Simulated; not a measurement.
# Sb4Cu2Pr2, PBE: a self-consistent calculation at fixed positions

Program: an electronic-structure code (development build), plane waves with its own PAW datasets. The cell is strained, with displaced atoms. It was generated, and needn't be a real material.

## Input

Lengths are in Å, energies in eV and positions fractional. Keys for the starting density, mixing and convergence are left out.

```yaml
crystal:
  lattice:
    - [4.304897, 0.017147, 0.036332]
    - [0.017147, 4.484155, 0.080632]
    - [0.085767, 0.190343, 10.204961]
  atoms:
    - { symbol: Sb, position: [0.247342, 0.25276, 0.652129] }
    - { symbol: Sb, position: [0.746842, 0.752572, 0.343583] }
    - { symbol: Cu, position: [0.747107, 0.260328, 0.007581] }
    - { symbol: Cu, position: [0.262675, 0.743978, 0.001423] }
    - { symbol: Pr, position: [0.248728, 0.250487, 0.257425] }
    - { symbol: Pr, position: [0.747461, 0.734066, 0.753957] }
    - { symbol: Sb, position: [0.773216, 0.26221, 0.50691] }
    - { symbol: Sb, position: [0.255534, 0.75058, 0.504256] }
kpoints:
  mp_grid: { grid: [4, 4, 2], shift: [0.0, 0.0, 0.5] }
magnetization:
  spin_polarized: false
scf:
  occupations: { method: fermi_dirac }
  lower_state_search: "off"
hamiltonian:
  pseudopotentials: { kind: paw }
  xc: pbe
basis:
  ecutwfc: 420
```

## Result

- Free energy: -53050.6967 eV per cell, -6631.3371 eV per atom (its zero depends on the PAW datasets)
- Energy extrapolated to zero smearing: -53050.2304 eV per cell
- Valence electrons: 124
- k-points at the start of the run: 16
- Spin: not polarised

Electrons near each atom are the smooth valence density's integral over a sphere (radii in Å: Sb 1.40, Cu 1.40, Pr 1.40). The spheres may overlap, only waves up to 11 Å⁻¹ are summed, and the values aren't ionic charges.

| Atom | Electrons |
|---|---|
| Sb 1 | 13.52 |
| Sb 2 | 13.42 |
| Cu 3 | 18.09 |
| Cu 4 | 18.09 |
| Pr 5 | 10.45 |
| Pr 6 | 10.44 |
| Sb 7 | 13.55 |
| Sb 8 | 13.53 |

Long-wave Fourier components of the smooth valence density, as its integral over the cell times exp(-iG·r), in electrons:

| h k l | d, Å | Re | Im |
|---|---|---|---|
| 0 0 1 | 10.199 | -7.59 | -0.27 |
| 0 0 2 | 5.099 | 31.1 | -2.55 |
| 0 1 0 | 4.482 | -3.46 | 0.03 |
| 1 0 0 | 4.304 | -0.47 | -0.06 |
| 0 1 1 | 4.159 | 0.91 | -0.27 |
| 0 1 -1 | 4.049 | -2.82 | 1.85 |
| 1 0 1 | 3.990 | 0.08 | 1.15 |
| 1 0 -1 | 3.942 | -5.70 | 0.70 |
| 0 1 2 | 3.429 | -20.9 | 0.10 |
| 0 0 3 | 3.400 | 30.8 | 0.21 |
| 1 0 2 | 3.317 | -16.2 | -1.03 |
| 0 1 -2 | 3.307 | 17.2 | -0.81 |
| 1 0 -2 | 3.263 | 15.3 | -0.29 |
| 1 1 0 | 3.116 | 17.6 | -4.45 |

This state isn't known to be the ground state.
